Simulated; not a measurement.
# O10RbNb3Sr2, a composed functional: a self-consistent calculation at fixed positions

Program: an electronic-structure code (development build), plane waves with its own PAW datasets. The cell is strained, with displaced atoms. It was generated, and needn't be a real material.

## Input

Lengths are in Å, energies in eV and positions fractional. Keys for the starting density, mixing and convergence are left out.

```yaml
crystal:
  lattice:
    - [3.79149983, -0.07482325, -0.07149212]
    - [-0.07482325, 3.88397604, 0.00428702]
    - [-0.28034003, 0.01681055, 15.29174124]
  atoms:
    - { symbol: O, position: [0.00346106, 0.49368504, 0.26306954] }
    - { symbol: O, position: [0.49244059, 0.0049605, 0.26642748] }
    - { symbol: O, position: [0.00307492, 0.49419423, 0.73651711] }
    - { symbol: O, position: [0.49976705, 0.98814152, 0.73233887] }
    - { symbol: O, position: [0.00882594, 0.01504082, 0.40236573] }
    - { symbol: O, position: [0.99291109, 0.99844663, 0.59616288] }
    - { symbol: Rb, position: [0.4993385, 0.50133179, 0.49858727] }
    - { symbol: O, position: [0.00844723, 0.49536813, 0.00012981] }
    - { symbol: O, position: [0.50104034, 0.99807877, 0.9976896] }
    - { symbol: Nb, position: [0.99264079, 0.99596319, 0.0021643], spin: 1.0 }
    - { symbol: Nb, position: [0.98951561, 0.99331536, 0.28819639], spin: 1.0 }
    - { symbol: Nb, position: [0.00587647, 0.98595017, 0.71201446], spin: 1.0 }
    - { symbol: Sr, position: [0.50409874, 0.49711238, 0.14335609] }
    - { symbol: Sr, position: [0.50638138, 0.50311291, 0.85603606] }
    - { symbol: O, position: [0.00568954, 0.99774601, 0.12817823] }
    - { symbol: O, position: [0.01297029, 0.00379228, 0.8711119] }
kpoints:
  mp_grid: { grid: [5, 5, 2], shift: [0.5, 0.0, 0.5] }
magnetization:
  spin_polarized: true
scf:
  occupations: { method: fermi_dirac, width: 0.0281 }
hamiltonian:
  pseudopotentials: { kind: paw }
  xc: { exchange: rpw86, correlation: none }
basis:
  ecutwfc: 420
```

## Result

- Free energy: -29594.6525 eV per cell, -1849.6658 eV per atom (its zero depends on the PAW datasets)
- Energy extrapolated to zero smearing: -29594.6525 eV per cell
- Valence electrons: 128
- k-points at the start of the run: 25
- Spin: collinear, with every site's spin moment under 0.01 μB

Electrons near each atom are the smooth valence density's integral over a sphere (radii in Å: O 0.95, Rb 1.40, Nb 1.40, Sr 1.40). The spheres may overlap, only waves up to 11 Å⁻¹ are summed, and the values aren't ionic charges.

| Atom | Electrons |
|---|---|
| O 1 | 5.83 |
| O 2 | 5.88 |
| O 3 | 5.83 |
| O 4 | 5.88 |
| O 5 | 5.75 |
| O 6 | 5.72 |
| Rb 7 | 7.43 |
| O 8 | 5.87 |
| O 9 | 5.92 |
| Nb 10 | 12.50 |
| Nb 11 | 12.48 |
| Nb 12 | 12.43 |
| Sr 13 | 8.07 |
| Sr 14 | 8.07 |
| O 15 | 5.78 |
| O 16 | 5.75 |

Long-wave Fourier components of the smooth valence density, as its integral over the cell times exp(-iG·r), in electrons:

| h k l | d, Å | Re | Im |
|---|---|---|---|
| 0 0 1 | 15.284 | 17.9 | -0.14 |
| 0 0 2 | 7.642 | -12.8 | -0.07 |
| 0 0 3 | 5.095 | 14.7 | -0.37 |
| 0 1 0 | 3.882 | 28.1 | 0.60 |
| 0 0 4 | 3.821 | 23.6 | -0.14 |
| 1 0 0 | 3.787 | 27.9 | -0.38 |
| 0 1 1 | 3.763 | -0.44 | 0.12 |
| 0 1 -1 | 3.761 | 2.07 | 0.20 |
| 1 0 -1 | 3.708 | 0.90 | 0.18 |
| 1 0 1 | 3.645 | 1.63 | -0.15 |
| 0 1 2 | 3.462 | -4.34 | -0.85 |
| 0 1 -2 | 3.459 | -5.85 | -0.56 |
| 1 0 -2 | 3.445 | -5.61 | 0.64 |
| 1 0 2 | 3.345 | -4.81 | -0.07 |

This state isn't known to be the ground state.
